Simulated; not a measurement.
# In8Ni2La2, r2SCAN: a self-consistent calculation at fixed positions

Program: an electronic-structure code (development build), plane waves with its own PAW datasets. The cell matches entry 1536387 of the Crystallography Open Database, at 1.035 times its volume per atom.

## Input

Lengths are in Å, energies in eV and positions fractional. Keys for the starting density, mixing and convergence are left out.

```yaml
crystal:
  lattice:
    - [4.533173, 0.0, 0.0]
    - [2.266587, -8.543949, 0.0]
    - [0.0, 0.0, -7.303446]
  atoms:
    - { symbol: In, position: [0.5, 0.0, 0.0] }
    - { symbol: In, position: [0.5, 0.0, 0.5] }
    - { symbol: Ni, position: [0.77329, 0.45342, 0.75] }
    - { symbol: Ni, position: [0.22671, 0.54658, 0.25] }
    - { symbol: In, position: [0.31135, 0.3773, 0.9506] }
    - { symbol: In, position: [0.68865, 0.6227, 0.4506] }
    - { symbol: In, position: [0.68865, 0.6227, 0.0494] }
    - { symbol: In, position: [0.31135, 0.3773, 0.5494] }
    - { symbol: La, position: [0.11786, 0.76428, 0.75] }
    - { symbol: La, position: [0.88214, 0.23572, 0.25] }
    - { symbol: In, position: [0.92409, 0.15182, 0.75] }
    - { symbol: In, position: [0.07591, 0.84818, 0.25] }
kpoints:
  mp_grid: { grid: [4, 2, 3], shift: [0.0, 0.5, 0.5] }
magnetization:
  spin_polarized: false
scf:
  occupations: { method: fermi_dirac, width: 0.0519 }
  lower_state_search: "off"
hamiltonian:
  pseudopotentials: { kind: paw }
  xc: r2scan
basis:
  ecutwfc: 500
```

## Result

- Free energy: -69120.4832 eV per cell, -5760.0403 eV per atom (its zero depends on the PAW datasets)
- Energy extrapolated to zero smearing: -69120.4741 eV per cell
- Valence electrons: 162
- k-points at the start of the run: 8
- Spin: not polarised

Electrons near each atom are the smooth valence density's integral over a sphere (radii in Å: In 1.40, Ni 1.38, La 1.40). The spheres may overlap, only waves up to 11 Å⁻¹ are summed, and the values aren't ionic charges.

| Atom | Electrons |
|---|---|
| In 1 | 11.44 |
| In 2 | 11.44 |
| Ni 3 | 17.64 |
| Ni 4 | 17.64 |
| In 5 | 11.54 |
| In 6 | 11.54 |
| In 7 | 11.54 |
| In 8 | 11.54 |
| La 9 | 8.14 |
| La 10 | 8.14 |
| In 11 | 11.51 |
| In 12 | 11.51 |

Long-wave Fourier components of the smooth valence density, as its integral over the cell times exp(-iG·r), in electrons:

| h k l | d, Å | Re | Im |
|---|---|---|---|
| 0 1 0 | 8.544 | -28.1 | 0.00 |
| 0 1 1 | 5.552 | 20.8 | 0.00 |
| 0 1 -1 | 5.552 | -20.8 | 0.00 |
| 1 0 0 | 4.382 | -2.88 | 0.00 |
| 1 1 0 | 4.382 | -2.88 | 0.00 |
| 0 2 0 | 4.272 | 27.8 | 0.00 |
| 1 0 1 | 3.757 | -20.5 | 0.00 |
| 1 0 -1 | 3.757 | 20.5 | 0.00 |
| 1 1 1 | 3.757 | 20.5 | 0.00 |
| 1 1 -1 | 3.757 | -20.5 | 0.00 |
| 0 2 1 | 3.688 | -12.5 | 0.00 |
| 0 2 -1 | 3.688 | 12.5 | 0.00 |
| 0 0 2 | 3.652 | -11.6 | 0.00 |
| 1 2 0 | 3.547 | -1.71 | 0.00 |

This state isn't known to be the ground state.
